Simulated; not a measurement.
# Ca2Ni2Ga4, PBE: a self-consistent calculation at fixed positions

Program: an electronic-structure code (development build), plane waves with its own PAW datasets. The cell is strained, with displaced atoms. It was generated, and needn't be a real material.

## Input

Lengths are in Å, energies in eV and positions fractional. Keys for the starting density, mixing and convergence are left out.

```yaml
crystal:
  lattice:
    - [4.153333, 0.012761, -0.009767]
    - [2.06037, -5.237147, -0.003297]
    - [0.016751, 0.002131, -6.992253]
  atoms:
    - { symbol: Ca, position: [0.44091, 0.135524, 0.239028] }
    - { symbol: Ca, position: [0.581736, 0.869941, 0.754793] }
    - { symbol: Ni, position: [0.302017, 0.414576, 0.749738] }
    - { symbol: Ni, position: [0.721811, 0.553206, 0.256773] }
    - { symbol: Ga, position: [0.205145, 0.699191, 0.452745] }
    - { symbol: Ga, position: [0.827711, 0.323964, 0.943922] }
    - { symbol: Ga, position: [0.851355, 0.321551, 0.554422] }
    - { symbol: Ga, position: [0.175143, 0.686915, 0.070043] }
kpoints:
  mp_grid: { grid: [5, 4, 3], shift: [0.0, 0.0, 0.0] }
magnetization:
  spin_polarized: false
scf:
  occupations: { method: fermi_dirac }
  lower_state_search: "off"
hamiltonian:
  pseudopotentials: { kind: paw }
  xc: pbe
basis:
  ecutwfc: 420
```

## Result

- Free energy: -30449.0813 eV per cell, -3806.1352 eV per atom (its zero depends on the PAW datasets)
- Energy extrapolated to zero smearing: -30449.0257 eV per cell
- Valence electrons: 108
- k-points at the start of the run: 31
- Spin: not polarised

Electrons near each atom are the smooth valence density's integral over a sphere (radii in Å: Ca 1.40, Ni 1.38, Ga 1.40). The spheres may overlap, only waves up to 11 Å⁻¹ are summed, and the values aren't ionic charges.

| Atom | Electrons |
|---|---|
| Ca 1 | 8.51 |
| Ca 2 | 8.50 |
| Ni 3 | 17.70 |
| Ni 4 | 17.74 |
| Ga 5 | 12.05 |
| Ga 6 | 12.10 |
| Ga 7 | 12.08 |
| Ga 8 | 12.05 |

Long-wave Fourier components of the smooth valence density, as its integral over the cell times exp(-iG·r), in electrons:

| h k l | d, Å | Re | Im |
|---|---|---|---|
| 0 0 1 | 6.992 | -0.55 | -0.43 |
| 0 1 0 | 5.244 | -36.8 | -2.32 |
| 0 1 -1 | 4.196 | -15.6 | -2.14 |
| 0 1 1 | 4.194 | 16.5 | -0.06 |
| 1 0 0 | 3.870 | -1.24 | -0.27 |
| 1 1 0 | 3.853 | 7.94 | -2.87 |
| 0 0 2 | 3.496 | -12.2 | -1.22 |
| 1 0 1 | 3.392 | 10.4 | 0.26 |
| 1 1 1 | 3.381 | -14.7 | 0.10 |
| 1 0 -1 | 3.379 | -10.8 | 2.02 |
| 1 1 -1 | 3.369 | 11.9 | 5.58 |
| 0 1 -2 | 2.910 | 5.84 | 2.91 |
| 0 1 2 | 2.908 | 6.85 | 2.18 |
| 1 -1 0 | 2.683 | -20.7 | -1.25 |

This state isn't known to be the ground state.
